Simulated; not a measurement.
# Y3BrB, a composed functional: a self-consistent calculation at fixed positions

Program: an electronic-structure code (development build), plane waves with its own PAW datasets. The cell is a known structure type with other elements put in, at an estimated volume. It was generated, and needn't be a real material.

## Input

Lengths are in Å, energies in eV and positions fractional. Keys for the starting density, mixing and convergence are left out.

```yaml
crystal:
  lattice:
    - [4.975917, 0.0, 0.0]
    - [0.0, 4.975917, 0.0]
    - [0.0, 0.0, 4.975917]
  atoms:
    - { symbol: "Y", position: [0.0, 0.5, 0.5] }
    - { symbol: "Y", position: [0.5, 0.0, 0.5] }
    - { symbol: "Y", position: [0.5, 0.5, 0.0] }
    - { symbol: Br, position: [0.0, 0.0, 0.0] }
    - { symbol: B, position: [0.5, 0.5, 0.5] }
kpoints:
  mp_grid: { grid: [4, 4, 4], shift: [0.5, 0.5, 0.5] }
magnetization:
  spin_polarized: false
scf:
  occupations: { method: gaussian, width: 0.0378 }
  lower_state_search: "off"
hamiltonian:
  pseudopotentials: { kind: paw }
  xc: { exchange: r2scan, correlation: pbe }
basis:
  ecutwfc: 500
```

## Result

- Free energy: -14527.6735 eV per cell, -2905.5347 eV per atom (its zero depends on the PAW datasets)
- Energy extrapolated to zero smearing: -14527.6732 eV per cell
- Valence electrons: 43
- k-points at the start of the run: 4
- Spin: not polarised

Electrons near each atom are the smooth valence density's integral over a sphere (radii in Å: Y 1.40, Br 1.40, B 1.15). The spheres may overlap, only waves up to 11 Å⁻¹ are summed, and the values aren't ionic charges.

| Atom | Electrons |
|---|---|
| Y 1 | 8.95 |
| Y 2 | 8.95 |
| Y 3 | 8.95 |
| Br 4 | 6.03 |
| B 5 | 2.90 |

Long-wave Fourier components of the smooth valence density, as its integral over the cell times exp(-iG·r), in electrons:

| h k l | d, Å | Re | Im |
|---|---|---|---|
| 0 0 1 | 4.976 | -5.56 | 0.00 |
| 0 1 0 | 4.976 | -5.56 | 0.00 |
| 1 0 0 | 4.976 | -5.56 | 0.00 |
| 0 1 1 | 3.518 | -0.52 | 0.00 |
| 0 1 -1 | 3.518 | -0.52 | 0.00 |
| 1 0 1 | 3.518 | -0.52 | 0.00 |
| 1 0 -1 | 3.518 | -0.52 | 0.00 |
| 1 1 0 | 3.518 | -0.52 | 0.00 |
| 1 -1 0 | 3.518 | -0.52 | 0.00 |
| 1 1 1 | 2.873 | 16.1 | 0.00 |
| 1 1 -1 | 2.873 | 16.1 | 0.00 |
| 1 -1 1 | 2.873 | 16.1 | 0.00 |
| 1 -1 -1 | 2.873 | 16.1 | 0.00 |
| 0 0 2 | 2.488 | 15.3 | 0.00 |

This state isn't known to be the ground state.
